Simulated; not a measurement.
# Ge, PBE: a self-consistent calculation at fixed positions

Program: an electronic-structure code (development build), plane waves with its own PAW datasets. The system is an isolated atom, molecule or cluster in a periodic box.

## Input

Lengths are in Å, energies in eV and positions fractional. Keys for the starting density, mixing and convergence are left out.

```yaml
crystal:
  lattice:
    - [9.808019, 0.0, 0.0]
    - [0.0, 11.589621, 0.0]
    - [0.0, 0.0, 10.42651]
  atoms:
    - { symbol: Ge, position: [0.058421, 0.762728, 0.790426] }
kpoints:
  mp_grid: { grid: [1, 1, 1], shift: [0.0, 0.0, 0.0] }
magnetization:
  spin_polarized: false
scf:
  occupations: { method: fermi_dirac, width: 0.0101 }
  lower_state_search: "off"
hamiltonian:
  pseudopotentials: { kind: paw }
  xc: pbe
basis:
  ecutwfc: 420
```

## Result

- Free energy: -4290.5098 eV per cell, -4290.5098 eV per atom (its zero depends on the PAW datasets)
- Energy extrapolated to zero smearing: -4290.4905 eV per cell
- Valence electrons: 14
- k-points at the start of the run: 1
- Spin: not polarised

Electrons near each atom are the smooth valence density's integral over a sphere (radii in Å: Ge 1.40). The spheres may overlap, only waves up to 11 Å⁻¹ are summed, and the values aren't ionic charges.

| Atom | Electrons |
|---|---|
| Ge 1 | 12.31 |

Long-wave Fourier components of the smooth valence density, as its integral over the cell times exp(-iG·r), in electrons:

| h k l | d, Å | Re | Im |
|---|---|---|---|
| 0 1 0 | 11.590 | 1.08 | 13.5 |
| 0 0 1 | 10.427 | 3.37 | 13.0 |
| 1 0 0 | 9.808 | 12.4 | -4.78 |
| 0 1 1 | 7.751 | -12.2 | 4.25 |
| 0 1 -1 | 7.751 | 12.8 | 2.24 |
| 1 1 0 | 7.487 | 5.58 | 11.6 |
| 1 -1 0 | 7.487 | -3.65 | -12.4 |
| 1 0 1 | 7.144 | 7.45 | 10.4 |
| 1 0 -1 | 7.144 | -1.44 | -12.7 |
| 1 1 1 | 6.081 | -9.49 | 8.01 |
| 1 1 -1 | 6.081 | 12.2 | -2.38 |
| 1 -1 1 | 6.081 | 10.6 | -6.39 |
| 1 -1 -1 | 6.081 | -12.4 | 0.41 |
| 0 2 0 | 5.795 | -12.1 | 1.96 |

This state isn't known to be the ground state.
